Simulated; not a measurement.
# C4La2B3Ge, r2SCAN: a self-consistent calculation at fixed positions

Program: an electronic-structure code (development build), plane waves with its own PAW datasets. The cell is a crystal's, with a point defect. It was generated, and needn't be a real material.

## Input

Lengths are in Å, energies in eV and positions fractional. Keys for the starting density, mixing and convergence are left out.

```yaml
crystal:
  lattice:
    - [3.897809, -0.002075, 0.091541]
    - [-0.002075, 3.873415, 0.038294]
    - [0.189792, 0.079394, 8.340686]
  atoms:
    - { symbol: C, position: [0.185031, 0.497311, 0.249463] }
    - { symbol: C, position: [0.480741, 0.813096, 0.756077] }
    - { symbol: C, position: [0.838125, 0.503847, 0.247979] }
    - { symbol: C, position: [0.504062, 0.182845, 0.74986] }
    - { symbol: La, position: [0.001236, 0.990408, 0.996095] }
    - { symbol: La, position: [0.985132, 0.988824, 0.50014] }
    - { symbol: B, position: [0.505218, 0.222421, 0.249442] }
    - { symbol: Ge, position: [0.247248, 0.50176, 0.749459] }
    - { symbol: B, position: [0.506208, 0.765519, 0.247799] }
    - { symbol: B, position: [0.780653, 0.504152, 0.753998] }
kpoints:
  mp_grid: { grid: [5, 5, 2], shift: [0.0, 0.0, 0.5] }
magnetization:
  spin_polarized: false
scf:
  occupations: { method: fermi_dirac }
  lower_state_search: "off"
hamiltonian:
  pseudopotentials: { kind: paw }
  xc: r2scan
total_charge: -1
basis:
  ecutwfc: 500
```

## Result

- Free energy: -18291.4898 eV per cell, -1829.1490 eV per atom (its zero depends on the PAW datasets)
- Energy extrapolated to zero smearing: -18291.4528 eV per cell
- Valence electrons: 62
- k-points at the start of the run: 25
- Spin: not polarised

Electrons near each atom are the smooth valence density's integral over a sphere (radii in Å: C 1.06, La 1.40, B 1.15, Ge 1.40). The spheres may overlap, only waves up to 11 Å⁻¹ are summed, and the values aren't ionic charges.

| Atom | Electrons |
|---|---|
| C 1 | 4.51 |
| C 2 | 4.90 |
| C 3 | 4.47 |
| C 4 | 4.75 |
| La 5 | 8.39 |
| La 6 | 8.37 |
| B 7 | 3.35 |
| Ge 8 | 15.78 |
| B 9 | 3.44 |
| B 10 | 3.68 |

Long-wave Fourier components of the smooth valence density, as its integral over the cell times exp(-iG·r), in electrons:

| h k l | d, Å | Re | Im |
|---|---|---|---|
| 0 0 1 | 8.333 | 0.27 | 10.7 |
| 0 0 2 | 4.166 | -17.1 | 0.40 |
| 1 0 0 | 3.895 | 5.06 | -8.98 |
| 0 1 0 | 3.873 | -4.40 | 1.01 |
| 1 0 1 | 3.593 | 9.05 | -4.21 |
| 0 1 1 | 3.538 | -0.17 | -5.11 |
| 0 1 -1 | 3.486 | 0.16 | 5.25 |
| 1 0 -1 | 3.467 | -9.08 | 3.31 |
| 1 0 2 | 2.913 | 12.3 | 8.87 |
| 0 1 2 | 2.865 | 20.3 | 0.57 |
| 0 1 -2 | 2.809 | 20.1 | -0.05 |
| 1 0 -2 | 2.782 | 11.4 | 8.62 |
| 0 0 3 | 2.778 | -0.42 | -7.84 |
| 1 -1 0 | 2.749 | 1.77 | 7.91 |

This state isn't known to be the ground state.
